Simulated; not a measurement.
# As2ZnMoO6, PBE: a self-consistent calculation at fixed positions

Program: an electronic-structure code (development build), plane waves with its own PAW datasets. The cell is a known structure type with other elements put in, then strained and with its atoms displaced. It was generated, and needn't be a real material.

## Input

Lengths are in Å, energies in eV and positions fractional. Keys for the starting density, mixing and convergence are left out.

```yaml
crystal:
  lattice:
    - [-0.034867, 5.27361, -0.016464]
    - [5.233232, -0.034867, -0.041249]
    - [2.628665, 2.63114, -3.765191]
  atoms:
    - { symbol: As, position: [0.689357, 0.284985, 0.530957] }
    - { symbol: As, position: [0.237274, 0.747322, 0.50496] }
    - { symbol: Zn, position: [0.018678, 0.021392, 0.965955] }
    - { symbol: Mo, position: [0.495834, 0.454417, 0.042049] }
    - { symbol: O, position: [0.244038, 0.248218, 0.49775] }
    - { symbol: O, position: [0.758773, 0.803765, 0.438222] }
    - { symbol: O, position: [0.278382, 0.244385, 0.975696] }
    - { symbol: O, position: [0.248653, 0.723818, 0.93744] }
    - { symbol: O, position: [0.710427, 0.751903, 0.014429] }
    - { symbol: O, position: [0.798031, 0.307015, 0.946515] }
kpoints:
  mp_grid: { grid: [4, 4, 5], shift: [0.0, 0.5, 0.0] }
magnetization:
  spin_polarized: false
scf:
  occupations: { method: methfessel_paxton, width: 0.2246 }
  lower_state_search: "off"
hamiltonian:
  pseudopotentials: { kind: paw }
  xc: pbe
basis:
  ecutwfc: 420
```

## Result

- Free energy: -21381.6109 eV per cell, -2138.1611 eV per atom (its zero depends on the PAW datasets)
- Energy extrapolated to zero smearing: -21381.6096 eV per cell
- Valence electrons: 92
- k-points at the start of the run: 40
- Spin: not polarised

Electrons near each atom are the smooth valence density's integral over a sphere (radii in Å: As 1.40, Zn 1.40, Mo 1.40, O 0.95). The spheres may overlap, only waves up to 11 Å⁻¹ are summed, and the values aren't ionic charges.

| Atom | Electrons |
|---|---|
| As 1 | 13.55 |
| As 2 | 13.55 |
| Zn 3 | 13.57 |
| Mo 4 | 14.82 |
| O 5 | 5.95 |
| O 6 | 5.65 |
| O 7 | 5.82 |
| O 8 | 5.67 |
| O 9 | 5.77 |
| O 10 | 5.86 |

Long-wave Fourier components of the smooth valence density, as its integral over the cell times exp(-iG·r), in electrons:

| h k l | d, Å | Re | Im |
|---|---|---|---|
| 1 0 1 | 4.321 | 4.03 | 4.07 |
| 0 1 1 | 4.318 | 3.14 | -1.17 |
| 1 0 0 | 4.295 | -3.84 | -2.50 |
| 0 1 0 | 4.254 | -3.21 | -3.72 |
| 1 -1 0 | 3.739 | 7.33 | -6.96 |
| 0 0 1 | 3.736 | 5.32 | 3.92 |
| 1 1 1 | 3.690 | 5.06 | 0.34 |
| 1 -1 -1 | 2.652 | 21.9 | 9.38 |
| 1 1 2 | 2.646 | 22.6 | -1.10 |
| 2 0 1 | 2.637 | 23.4 | 4.56 |
| 1 -1 1 | 2.634 | 23.7 | -2.44 |
| 0 2 1 | 2.616 | 23.4 | -6.36 |
| 1 1 0 | 2.605 | 23.0 | 1.58 |
| 0 1 2 | 2.263 | -3.93 | 3.28 |

This state isn't known to be the ground state.
